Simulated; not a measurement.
# O4Na2Mn2Mg5Tl5, PBE: a self-consistent calculation at fixed positions

Program: an electronic-structure code (development build), plane waves with its own PAW datasets. The cell is a stack of two films. It was generated, and needn't be a real material.

## Input

Lengths are in Å, energies in eV and positions fractional. Keys for the starting density, mixing and convergence are left out.

```yaml
crystal:
  lattice:
    - [3.193551, -0.037771, 0.034146]
    - [-0.057731, 5.052932, 0.062646]
    - [0.214758, 0.257782, 20.241367]
  atoms:
    - { symbol: O, position: [0.749702, 0.272911, 0.235148] }
    - { symbol: O, position: [0.257606, 0.766201, 0.145374] }
    - { symbol: Na, position: [0.75905, 0.770474, 0.228865] }
    - { symbol: Na, position: [0.245741, 0.282961, 0.155888] }
    - { symbol: O, position: [0.710794, 0.257202, 0.076362] }
    - { symbol: O, position: [0.238355, 0.765022, 0.042986] }
    - { symbol: Mn, position: [0.757177, 0.772497, 0.093254] }
    - { symbol: Mn, position: [0.242377, 0.274481, 0.025458] }
    - { symbol: Mg, position: [0.975651, 0.628309, 0.342991] }
    - { symbol: Mg, position: [0.975754, 0.129931, 0.48787] }
    - { symbol: Mg, position: [0.984121, 0.650006, 0.634517] }
    - { symbol: Mg, position: [0.015297, 0.16137, 0.778162] }
    - { symbol: Mg, position: [0.993243, 0.641646, 0.923122] }
    - { symbol: Tl, position: [0.484289, 0.135899, 0.347179] }
    - { symbol: Tl, position: [0.488291, 0.641689, 0.485383] }
    - { symbol: Tl, position: [0.486478, 0.129768, 0.631345] }
    - { symbol: Tl, position: [0.485104, 0.655126, 0.777936] }
    - { symbol: Tl, position: [0.482343, 0.133445, 0.930013] }
kpoints:
  mp_grid: { grid: [6, 4, 1], shift: [0.5, 0.5, 0.5] }
magnetization:
  spin_polarized: false
scf:
  occupations: { method: gaussian, width: 0.1921 }
  lower_state_search: "off"
hamiltonian:
  pseudopotentials: { kind: paw }
  xc: pbe
basis:
  ecutwfc: 420
```

## Result

- Free energy: -79874.0174 eV per cell, -4437.4454 eV per atom (its zero depends on the PAW datasets)
- Energy extrapolated to zero smearing: -79873.8781 eV per cell
- Valence electrons: 187
- k-points at the start of the run: 12
- Spin: not polarised

Electrons near each atom are the smooth valence density's integral over a sphere (radii in Å: O 0.95, Na 1.40, Mn 1.40, Mg 1.40, Tl 1.40). The spheres may overlap, only waves up to 11 Å⁻¹ are summed, and the values aren't ionic charges.

| Atom | Electrons |
|---|---|
| O 1 | 5.47 |
| O 2 | 5.67 |
| Na 3 | 8.47 |
| Na 4 | 8.63 |
| O 5 | 5.64 |
| O 6 | 5.63 |
| Mn 7 | 15.29 |
| Mn 8 | 15.13 |
| Mg 9 | 8.89 |
| Mg 10 | 8.87 |
| Mg 11 | 8.86 |
| Mg 12 | 8.85 |
| Mg 13 | 8.86 |
| Tl 14 | 11.36 |
| Tl 15 | 11.38 |
| Tl 16 | 11.38 |
| Tl 17 | 11.38 |
| Tl 18 | 11.62 |

Long-wave Fourier components of the smooth valence density, as its integral over the cell times exp(-iG·r), in electrons:

| h k l | d, Å | Re | Im |
|---|---|---|---|
| 0 0 1 | 20.233 | 22.1 | -13.4 |
| 0 0 2 | 10.117 | 12.9 | -15.7 |
| 0 0 3 | 6.744 | 6.15 | -15.4 |
| 0 0 4 | 5.058 | -1.35 | -9.46 |
| 0 1 0 | 5.051 | 1.67 | -0.24 |
| 0 1 1 | 4.930 | 1.44 | -2.84 |
| 0 1 -1 | 4.871 | -3.30 | -3.21 |
| 0 1 2 | 4.566 | 6.82 | -7.65 |
| 0 1 -2 | 4.473 | -4.14 | -5.18 |
| 0 1 3 | 4.093 | 6.87 | -10.2 |
| 0 0 5 | 4.047 | -5.62 | 0.94 |
| 0 1 -3 | 3.994 | -2.88 | -13.5 |
| 0 1 4 | 3.620 | -1.63 | -9.77 |
| 0 1 -4 | 3.529 | -3.99 | -10.3 |

This state isn't known to be the ground state.
